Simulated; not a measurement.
# TiB3, r2SCAN +U: a self-consistent calculation at fixed positions

Program: an electronic-structure code (development build), plane waves with its own PAW datasets. The cell is a known structure type with other elements put in, at an estimated volume. It was generated, and needn't be a real material.

## Input

Lengths are in Å, energies in eV and positions fractional. Keys for the starting density, mixing and convergence are left out.

```yaml
crystal:
  lattice:
    - [3.231788, 0.0, 0.0]
    - [0.0, 3.231788, 0.0]
    - [0.0, 0.0, 3.231788]
  atoms:
    - { symbol: Ti, position: [0.0, 0.0, 0.0] }
    - { symbol: B, position: [0.0, 0.5, 0.5] }
    - { symbol: B, position: [0.5, 0.0, 0.5] }
    - { symbol: B, position: [0.5, 0.5, 0.0] }
kpoints:
  mp_grid: { grid: [6, 6, 6], shift: [0.5, 0.5, 0.5] }
magnetization:
  spin_polarized: false
scf:
  occupations: { method: fermi_dirac }
  lower_state_search: "off"
hamiltonian:
  pseudopotentials: { kind: paw }
  xc: r2scan
  hubbard:
    projectors: all-electron-ortho-atomic
    sites: [{ species: Ti, l: d, u_eff: 6.44 }]
basis:
  ecutwfc: 500
```

## Result

- Free energy: -2966.3742 eV per cell, -741.5936 eV per atom (its zero depends on the PAW datasets)
- Energy extrapolated to zero smearing: -2966.3534 eV per cell
- Valence electrons: 21
- k-points at the start of the run: 10
- Spin: not polarised

Electrons near each atom are the smooth valence density's integral over a sphere (radii in Å: Ti 1.40, B 1.15). The spheres may overlap, only waves up to 11 Å⁻¹ are summed, and the values aren't ionic charges.

| Atom | Electrons |
|---|---|
| Ti 1 | 11.78 |
| B 2 | 2.83 |
| B 3 | 2.83 |
| B 4 | 2.83 |

Eigenvalues of the Hubbard occupation matrices (for one spin):

- Ti 1 3d: 0.21 0.21 0.36 0.36 0.36

Long-wave Fourier components of the smooth valence density, as its integral over the cell times exp(-iG·r), in electrons:

| h k l | d, Å | Re | Im |
|---|---|---|---|
| 0 0 1 | 3.232 | 6.26 | 0.00 |
| 0 1 0 | 3.232 | 6.26 | 0.00 |
| 1 0 0 | 3.232 | 6.26 | 0.00 |
| 0 1 1 | 2.285 | 4.83 | 0.00 |
| 0 1 -1 | 2.285 | 4.83 | 0.00 |
| 1 0 1 | 2.285 | 4.83 | 0.00 |
| 1 0 -1 | 2.285 | 4.83 | 0.00 |
| 1 1 0 | 2.285 | 4.83 | 0.00 |
| 1 -1 0 | 2.285 | 4.83 | 0.00 |
| 1 1 1 | 1.866 | 5.27 | 0.00 |
| 1 1 -1 | 1.866 | 5.27 | 0.00 |
| 1 -1 1 | 1.866 | 5.27 | 0.00 |
| 1 -1 -1 | 1.866 | 5.27 | 0.00 |
| 0 0 2 | 1.616 | 3.63 | 0.00 |

This state isn't known to be the ground state.
